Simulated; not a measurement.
# GdCo5, r2SCAN: a self-consistent calculation at fixed positions

Program: an electronic-structure code (development build), plane waves with its own PAW datasets. The cell is a known structure type with other elements put in, then strained and with its atoms displaced. It was generated, and needn't be a real material.

## Input

Lengths are in Å, energies in eV and positions fractional. Keys for the starting density, mixing and convergence are left out.

```yaml
crystal:
  lattice:
    - [4.988507, 0.031936, 0.012967]
    - [-2.466596, 4.301267, -0.024053]
    - [0.010276, -0.016077, 3.949068]
  atoms:
    - { symbol: Gd, position: [0.01309, 0.960443, 0.987096] }
    - { symbol: Co, position: [0.330919, 0.658622, 0.981853] }
    - { symbol: Co, position: [0.683822, 0.359954, 0.006462] }
    - { symbol: Co, position: [0.488624, 0.971793, 0.530662] }
    - { symbol: Co, position: [0.478442, 0.519964, 0.51841] }
    - { symbol: Co, position: [0.981658, 0.488419, 0.500855] }
kpoints:
  mp_grid: { grid: [4, 4, 5], shift: [0.0, 0.0, 0.5] }
magnetization:
  spin_polarized: false
scf:
  occupations: { method: cold, width: 0.0708 }
hamiltonian:
  pseudopotentials: { kind: paw }
  xc: r2scan
basis:
  ecutwfc: 500
```

## Result

- Free energy: -34992.8948 eV per cell, -5832.1491 eV per atom (its zero depends on the PAW datasets)
- Energy extrapolated to zero smearing: -34992.8960 eV per cell
- Valence electrons: 103
- k-points at the start of the run: 42
- Spin: not polarised

Electrons near each atom are the smooth valence density's integral over a sphere (radii in Å: Gd 1.40, Co 1.39). The spheres may overlap, only waves up to 11 Å⁻¹ are summed, and the values aren't ionic charges.

| Atom | Electrons |
|---|---|
| Gd 1 | 15.96 |
| Co 2 | 17.04 |
| Co 3 | 16.84 |
| Co 4 | 16.94 |
| Co 5 | 17.02 |
| Co 6 | 16.92 |

Long-wave Fourier components of the smooth valence density, as the integral over the cell of the density times exp(-iG·r), in electrons:

| h k l | d, Å | Re | Im |
|---|---|---|---|
| 1 0 0 | 4.343 | -14.1 | -1.85 |
| 0 1 0 | 4.317 | -18.8 | 7.68 |
| 1 -1 0 | 4.295 | -15.6 | 0.12 |
| 0 0 1 | 3.949 | -1.10 | 6.53 |
| 0 1 -1 | 2.926 | 10.3 | -0.69 |
| 1 0 1 | 2.922 | 13.4 | -2.54 |
| 1 0 -1 | 2.921 | 9.08 | 4.27 |
| 1 -1 1 | 2.920 | 8.88 | -8.22 |
| 0 1 1 | 2.902 | 5.48 | 1.71 |
| 1 -1 -1 | 2.895 | 12.9 | -6.75 |
| 1 1 0 | 2.507 | 20.0 | -5.73 |
| 2 -1 0 | 2.494 | 20.3 | -10.8 |
| 1 -2 0 | 2.479 | 19.4 | -4.61 |
| 2 0 0 | 2.172 | 24.9 | 6.48 |

This state isn't known to be the ground state. Spin polarisation was switched off, and a magnetic state may lie much lower.
